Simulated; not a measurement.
# Rh4S8, PBE +U: a self-consistent calculation at fixed positions

Program: an electronic-structure code (development build), plane waves with its own PAW datasets. The cell is a known structure type with other elements put in, at an estimated volume. It was generated, and needn't be a real material.

## Input

Lengths are in Å, energies in eV and positions fractional. Keys for the starting density, mixing and convergence are left out.

```yaml
crystal:
  lattice:
    - [4.55816658, 5.56390741, 0.0]
    - [4.55816658, -5.56390741, 0.0]
    - [0.0, 0.0, 3.46951152]
  atoms:
    - { symbol: Rh, position: [0.0, 0.0, 0.0], spin: 1.0 }
    - { symbol: Rh, position: [0.5, 0.5, 0.0], spin: 1.0 }
    - { symbol: Rh, position: [0.0, 0.5, 0.5], spin: 1.0 }
    - { symbol: Rh, position: [0.5, 0.0, 0.5], spin: 1.0 }
    - { symbol: S, position: [0.28897, 0.91093, 0.0] }
    - { symbol: S, position: [0.78897, 0.41093, 0.0] }
    - { symbol: S, position: [0.21103, 0.58907, 0.0] }
    - { symbol: S, position: [0.71103, 0.08907, 0.0] }
    - { symbol: S, position: [0.41093, 0.28897, 0.5] }
    - { symbol: S, position: [0.91093, 0.78897, 0.5] }
    - { symbol: S, position: [0.08907, 0.21103, 0.5] }
    - { symbol: S, position: [0.58907, 0.71103, 0.5] }
kpoints:
  mp_grid: { grid: [3, 3, 5], shift: [0.5, 0.5, 0.5] }
magnetization:
  spin_polarized: true
scf:
  occupations: { method: fermi_dirac, width: 0.0185 }
hamiltonian:
  pseudopotentials: { kind: paw }
  xc: pbe
  hubbard:
    projectors: all-electron-ortho-atomic
    sites: [{ species: Rh, l: d, u_eff: 2.04 }]
basis:
  ecutwfc: 420
```

## Result

- Free energy: -32825.7565 eV per cell, -2735.4797 eV per atom (its zero depends on the PAW datasets)
- Energy extrapolated to zero smearing: -32825.7511 eV per cell
- Valence electrons: 116
- k-points at the start of the run: 12
- Spin: collinear
- Total spin moment of the cell: about 0.8 μB

Electrons near each atom are the smooth valence density's integral over a sphere (radii in Å: Rh 1.40, S 1.32). The spheres may overlap, only waves up to 11 Å⁻¹ are summed, and the values aren't ionic charges. The spin moments are the program's own, from other spheres that don't overlap.

| Atom | Electrons | Spin moment, μB |
|---|---|---|
| Rh 1 | 16.90 | 0.11 |
| Rh 2 | 16.90 | 0.11 |
| Rh 3 | 16.90 | 0.11 |
| Rh 4 | 16.90 | 0.11 |
| S 5 | 5.64 | 0.02 |
| S 6 | 5.64 | 0.02 |
| S 7 | 5.64 | 0.02 |
| S 8 | 5.64 | 0.02 |
| S 9 | 5.64 | 0.02 |
| S 10 | 5.64 | 0.02 |
| S 11 | 5.64 | 0.02 |
| S 12 | 5.64 | 0.02 |

Long-wave Fourier components of the smooth valence density, as the integral over the cell of the density times exp(-iG·r), in electrons:

| h k l | d, Å | Re | Im |
|---|---|---|---|
| 0 2 0 | 3.526 | 42.5 | 0.00 |
| 2 0 0 | 3.526 | 42.5 | 0.00 |
| 1 -1 1 | 2.944 | 28.0 | 0.00 |
| 1 -1 -1 | 2.944 | 28.0 | 0.00 |
| 2 -2 0 | 2.782 | 40.9 | 0.00 |
| 1 1 1 | 2.761 | 45.2 | 0.00 |
| 1 1 -1 | 2.761 | 45.2 | 0.00 |
| 0 2 1 | 2.473 | 8.90 | 0.00 |
| 0 2 -1 | 2.473 | 8.90 | 0.00 |
| 2 0 1 | 2.473 | -8.90 | 0.00 |
| 2 0 -1 | 2.473 | -8.90 | 0.00 |
| 1 -3 0 | 2.375 | -11.7 | 0.00 |
| 3 -1 0 | 2.375 | 11.7 | 0.00 |
| 2 2 0 | 2.279 | 23.0 | 0.00 |

This state isn't known to be the ground state.
